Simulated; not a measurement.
# LaN, HSE06: a self-consistent calculation at fixed positions

Program: an electronic-structure code (development build), plane waves with its own PAW datasets. The cell is a known structure type with other elements put in, at an estimated volume. It was generated, and needn't be a real material.

## Input

Lengths are in Å, energies in eV and positions fractional. Keys for the starting density, mixing and convergence are left out.

```yaml
crystal:
  lattice:
    - [3.414323, 0.0, 0.0]
    - [0.0, 3.414323, 0.0]
    - [0.0, 0.0, 3.414323]
  atoms:
    - { symbol: La, position: [0.5, 0.5, 0.5] }
    - { symbol: "N", position: [0.0, 0.0, 0.0] }
kpoints:
  mp_grid: { grid: [3, 3, 3], shift: [0, 0, 0] }
magnetization:
  spin_polarized: false
scf:
  occupations: { method: fermi_dirac, width: 0.0853 }
hamiltonian:
  pseudopotentials: { kind: paw }
  xc: hse06
basis:
  ecutwfc: 420
```

## Result

The hybrid ran on the mesh above. Its free energy and density were then corrected to a 5×5×5 mesh, by adding the change that a PBE run showed between the two meshes.

- Free energy: -6639.0957 eV per cell, -3319.5478 eV per atom (its zero depends on the PAW datasets)
- Valence electrons: 16
- k-points at the start of the run: 4
- Spin: not polarised

Electrons near each atom are the smooth valence density's integral over a sphere (radii in Å: La 1.40, N 1.02). The spheres may overlap, only waves up to 11 Å⁻¹ are summed, and the values aren't ionic charges.

| Atom | Electrons |
|---|---|
| La 1 | 8.07 |
| N 2 | 4.57 |

Long-wave Fourier components of the smooth valence density, as its integral over the cell times exp(-iG·r), in electrons:

| h k l | d, Å | Re | Im |
|---|---|---|---|
| 0 0 1 | 3.414 | -0.88 | 0.00 |
| 0 1 0 | 3.414 | -0.88 | 0.00 |
| 1 0 0 | 3.414 | -0.88 | 0.00 |
| 0 1 1 | 2.414 | 5.26 | 0.00 |
| 0 1 -1 | 2.414 | 5.26 | 0.00 |
| 1 0 1 | 2.414 | 5.26 | 0.00 |
| 1 0 -1 | 2.414 | 5.26 | 0.00 |
| 1 1 0 | 2.414 | 5.26 | 0.00 |
| 1 -1 0 | 2.414 | 5.26 | 0.00 |
| 1 1 1 | 1.971 | 0.37 | 0.00 |
| 1 1 -1 | 1.971 | 0.37 | 0.00 |
| 1 -1 1 | 1.971 | 0.37 | 0.00 |
| 1 -1 -1 | 1.971 | 0.37 | 0.00 |
| 0 0 2 | 1.707 | 1.86 | 0.00 |

This state isn't known to be the ground state.
